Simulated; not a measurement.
# NiZn15Se16, r2SCAN: a self-consistent calculation at fixed positions

Program: an electronic-structure code (development build), plane waves with its own PAW datasets. The cell is a crystal's, with a point defect. It was generated, and needn't be a real material.

## Input

Lengths are in Å, energies in eV and positions fractional. Keys for the starting density, mixing and convergence are left out.

```yaml
crystal:
  lattice:
    - [-5.73492523, 5.73492523, 5.73492523]
    - [5.73492523, -5.73492523, 5.73492523]
    - [5.73492523, 5.73492523, -5.73492523]
  atoms:
    - { symbol: Ni, position: [0.0, 0.0, 0.0] }
    - { symbol: Zn, position: [0.0, 0.25, 0.75] }
    - { symbol: Zn, position: [0.0, 0.5, 0.5] }
    - { symbol: Zn, position: [0.0, 0.75, 0.25] }
    - { symbol: Zn, position: [0.25, 0.0, 0.75] }
    - { symbol: Zn, position: [0.25, 0.25, 0.5] }
    - { symbol: Zn, position: [0.25, 0.5, 0.25] }
    - { symbol: Zn, position: [0.25, 0.75, 0.0] }
    - { symbol: Zn, position: [0.5, 0.0, 0.5] }
    - { symbol: Zn, position: [0.5, 0.25, 0.25] }
    - { symbol: Zn, position: [0.5, 0.5, 0.0] }
    - { symbol: Zn, position: [0.5, 0.75, 0.75] }
    - { symbol: Zn, position: [0.75, 0.0, 0.25] }
    - { symbol: Zn, position: [0.75, 0.25, 0.0] }
    - { symbol: Zn, position: [0.75, 0.5, 0.75] }
    - { symbol: Zn, position: [0.75, 0.75, 0.5] }
    - { symbol: Se, position: [0.25, 0.25, 0.25] }
    - { symbol: Se, position: [0.25, 0.5, 0.0] }
    - { symbol: Se, position: [0.25, 0.75, 0.75] }
    - { symbol: Se, position: [0.25, 0.0, 0.5] }
    - { symbol: Se, position: [0.5, 0.25, 0.0] }
    - { symbol: Se, position: [0.5, 0.5, 0.75] }
    - { symbol: Se, position: [0.5, 0.75, 0.5] }
    - { symbol: Se, position: [0.5, 0.0, 0.25] }
    - { symbol: Se, position: [0.75, 0.25, 0.75] }
    - { symbol: Se, position: [0.75, 0.5, 0.5] }
    - { symbol: Se, position: [0.75, 0.75, 0.25] }
    - { symbol: Se, position: [0.75, 0.0, 0.0] }
    - { symbol: Se, position: [0.0, 0.25, 0.5] }
    - { symbol: Se, position: [0.0, 0.5, 0.25] }
    - { symbol: Se, position: [0.0, 0.75, 0.0] }
    - { symbol: Se, position: [0.0, 0.0, 0.75] }
kpoints:
  mp_grid: { grid: [3, 3, 3], shift: [0.0, 0.0, 0.0] }
magnetization:
  spin_polarized: true
  initial_magnetization: 2.0
scf:
  occupations: { method: fermi_dirac, width: 0.0137 }
hamiltonian:
  pseudopotentials: { kind: paw }
  xc: r2scan
basis:
  ecutwfc: 500
```

## Result

- Free energy: -143405.7895 eV per cell, -4481.4309 eV per atom (its zero depends on the PAW datasets)
- Energy extrapolated to zero smearing: -143405.7895 eV per cell
- Valence electrons: 454
- k-points at the start of the run: 14 (the crystal's symmetry wasn't imposed)
- Spin: collinear

Electrons near each atom are the smooth valence density's integral over a sphere (radii in Å: Ni 1.38, Zn 1.40, Se 1.40). The spheres may overlap, only waves up to 11 Å⁻¹ are summed, and the values aren't ionic charges. The spin moments are the program's own, from other spheres that don't overlap.

| Atom | Electrons | Spin moment, μB |
|---|---|---|
| Ni 1 | 17.17 | 1.50 |
| Zn 2 | 11.23 | 0.00 |
| Zn 3 | 11.23 | 0.00 |
| Zn 4 | 11.23 | 0.00 |
| Zn 5 | 11.23 | 0.00 |
| Zn 6 | 11.23 | 0.00 |
| Zn 7 | 11.23 | 0.00 |
| Zn 8 | 11.23 | 0.00 |
| Zn 9 | 11.23 | 0.00 |
| Zn 10 | 11.23 | 0.00 |
| Zn 11 | 11.23 | 0.00 |
| Zn 12 | 11.23 | 0.00 |
| Zn 13 | 11.23 | 0.00 |
| Zn 14 | 11.23 | 0.00 |
| Zn 15 | 11.23 | 0.00 |
| Zn 16 | 11.23 | 0.00 |
| Se 17 | 15.12 | 0.06 |
| Se 18 | 15.13 | 0.01 |
| Se 19 | 15.13 | 0.01 |
| Se 20 | 15.13 | 0.00 |
| Se 21 | 15.13 | 0.01 |
| Se 22 | 15.14 | 0.00 |
| Se 23 | 15.13 | 0.01 |
| Se 24 | 15.14 | 0.00 |
| Se 25 | 15.13 | 0.01 |
| Se 26 | 15.13 | 0.01 |
| Se 27 | 15.13 | 0.00 |
| Se 28 | 15.12 | 0.06 |
| Se 29 | 15.13 | 0.00 |
| Se 30 | 15.14 | 0.00 |
| Se 31 | 15.12 | 0.06 |
| Se 32 | 15.14 | 0.02 |

Long-wave Fourier components of the smooth valence density, as its integral over the cell times exp(-iG·r), in electrons:

| h k l | d, Å | Re | Im |
|---|---|---|---|
| 0 0 1 | 8.110 | 5.87 | -0.01 |
| 0 1 0 | 8.110 | 5.90 | 0.00 |
| 0 1 -1 | 8.110 | 5.87 | 0.01 |
| 1 0 0 | 8.110 | 5.90 | 0.00 |
| 1 0 -1 | 8.110 | 5.87 | 0.01 |
| 1 -1 0 | 8.110 | 5.90 | 0.00 |
| 1 1 -1 | 5.735 | 5.75 | 0.00 |
| 1 -1 1 | 5.735 | 5.75 | 0.00 |
| 1 -1 -1 | 5.735 | 5.75 | 0.00 |
| 0 1 1 | 4.683 | 5.63 | -0.01 |
| 0 1 -2 | 4.683 | 5.61 | 0.02 |
| 0 2 -1 | 4.683 | 5.63 | 0.01 |
| 1 0 1 | 4.683 | 5.63 | -0.01 |
| 1 0 -2 | 4.683 | 5.61 | 0.02 |

This state isn't known to be the ground state.
